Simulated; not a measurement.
# Sn8Au2, a composed functional: a self-consistent calculation at fixed positions

Program: an electronic-structure code (development build), plane waves with its own PAW datasets. The cell is a known structure type with other elements put in, at an estimated volume. It was generated, and needn't be a real material.

## Input

Lengths are in Å, energies in eV and positions fractional. Keys for the starting density, mixing and convergence are left out.

```yaml
crystal:
  lattice:
    - [6.491159, 0.0, 0.0]
    - [3.245579, -5.766538, 0.0]
    - [0.0, 0.0, -6.437651]
  atoms:
    - { symbol: Sn, position: [0.45454, 0.75338, 0.9199] }
    - { symbol: Sn, position: [0.04546, 0.24662, 0.9199] }
    - { symbol: Sn, position: [0.70792, 0.24662, 0.5801] }
    - { symbol: Sn, position: [0.79208, 0.75338, 0.5801] }
    - { symbol: Sn, position: [0.54546, 0.24662, 0.0801] }
    - { symbol: Sn, position: [0.95454, 0.75338, 0.0801] }
    - { symbol: Sn, position: [0.29208, 0.75338, 0.4199] }
    - { symbol: Sn, position: [0.20792, 0.24662, 0.4199] }
    - { symbol: Au, position: [0.25, 0.5, 0.75] }
    - { symbol: Au, position: [0.75, 0.5, 0.25] }
kpoints:
  mp_grid: { grid: [3, 3, 3], shift: [0.0, 0.0, 0.5] }
magnetization:
  spin_polarized: false
scf:
  occupations: { method: methfessel_paxton, width: 0.1921 }
  lower_state_search: "off"
hamiltonian:
  pseudopotentials: { kind: paw }
  xc: { exchange: pbe, correlation: pbe }
basis:
  ecutwfc: 420
```

## Result

- Free energy: -74492.3108 eV per cell, -7449.2311 eV per atom (its zero depends on the PAW datasets)
- Energy extrapolated to zero smearing: -74492.3104 eV per cell
- Valence electrons: 150
- k-points at the start of the run: 8
- Spin: not polarised

Electrons near each atom are the smooth valence density's integral over a sphere (radii in Å: Sn 1.40, Au 1.40). The spheres may overlap, only waves up to 11 Å⁻¹ are summed, and the values aren't ionic charges.

| Atom | Electrons |
|---|---|
| Sn 1 | 12.23 |
| Sn 2 | 12.23 |
| Sn 3 | 12.23 |
| Sn 4 | 12.23 |
| Sn 5 | 12.23 |
| Sn 6 | 12.23 |
| Sn 7 | 12.23 |
| Sn 8 | 12.23 |
| Au 9 | 18.04 |
| Au 10 | 18.04 |

Long-wave Fourier components of the smooth valence density, as its integral over the cell times exp(-iG·r), in electrons:

| h k l | d, Å | Re | Im |
|---|---|---|---|
| 0 1 0 | 5.766 | -30.9 | 0.00 |
| 1 0 1 | 4.249 | 15.8 | 0.00 |
| 1 0 -1 | 4.249 | -15.8 | 0.00 |
| 1 1 1 | 4.249 | -15.8 | 0.00 |
| 1 1 -1 | 4.249 | 15.8 | 0.00 |
| 2 1 0 | 3.246 | -11.2 | 0.00 |
| 0 0 2 | 3.219 | 12.0 | 0.00 |
| 1 -1 1 | 2.942 | -34.0 | 0.00 |
| 1 -1 -1 | 2.942 | 34.0 | 0.00 |
| 1 2 1 | 2.942 | 34.0 | 0.00 |
| 1 2 -1 | 2.942 | -34.0 | 0.00 |
| 0 2 0 | 2.883 | -40.2 | 0.00 |
| 2 0 0 | 2.828 | -22.9 | 0.00 |
| 2 2 0 | 2.828 | -22.9 | 0.00 |

This state isn't known to be the ground state.
